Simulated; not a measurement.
# Pa, PBE: a self-consistent calculation at fixed positions

Program: an electronic-structure code (development build), plane waves with its own PAW datasets. The cell is a known structure type with other elements put in, then strained and with its atoms displaced. It was generated, and needn't be a real material.

## Input

Lengths are in Å, energies in eV and positions fractional. Keys for the starting density, mixing and convergence are left out.

```yaml
crystal:
  lattice:
    - [-0.025191, 2.418806, 2.449518]
    - [2.444028, -0.039857, 2.464183]
    - [2.357306, 2.346749, 0.046866]
  atoms:
    - { symbol: Pa, position: [0.071151, 0.984905, 0.935853] }
kpoints:
  mp_grid: { grid: [6, 6, 7], shift: [0.5, 0.0, 0.0] }
magnetization:
  spin_polarized: false
scf:
  occupations: { method: fermi_dirac, width: 0.0176 }
  lower_state_search: "off"
hamiltonian:
  pseudopotentials: { kind: paw }
  xc: pbe
basis:
  ecutwfc: 420
```

## Result

- Free energy: -13647.7152 eV per cell, -13647.7152 eV per atom (its zero depends on the PAW datasets)
- Energy extrapolated to zero smearing: -13647.7138 eV per cell
- Valence electrons: 13
- k-points at the start of the run: 126
- Spin: not polarised

Electrons near each atom are the smooth valence density's integral over a sphere (radii in Å: Pa 1.40). The spheres may overlap, only waves up to 11 Å⁻¹ are summed, and the values aren't ionic charges.

| Atom | Electrons |
|---|---|
| Pa 1 | 9.82 |

Long-wave Fourier components of the smooth valence density, as its integral over the cell times exp(-iG·r), in electrons:

| h k l | d, Å | Re | Im |
|---|---|---|---|
| 0 1 0 | 2.844 | 4.16 | 0.40 |
| 1 0 0 | 2.822 | 3.69 | -1.77 |
| 1 1 1 | 2.781 | 3.99 | 0.20 |
| 0 0 1 | 2.711 | 3.47 | 1.48 |
| 1 1 0 | 2.433 | 2.75 | -1.01 |
| 0 1 1 | 2.411 | 2.52 | 1.37 |
| 1 0 1 | 2.401 | 2.81 | -0.12 |
| 1 -1 0 | 1.742 | 0.81 | -0.49 |
| 1 2 1 | 1.735 | 0.90 | 0.13 |
| 2 1 1 | 1.721 | 0.81 | -0.34 |
| 0 1 -1 | 1.697 | 0.77 | -0.24 |
| 1 0 -1 | 1.691 | 0.52 | -0.59 |
| 1 1 2 | 1.663 | 0.63 | 0.31 |
| 0 2 1 | 1.482 | 0.15 | 0.10 |

This state isn't known to be the ground state.
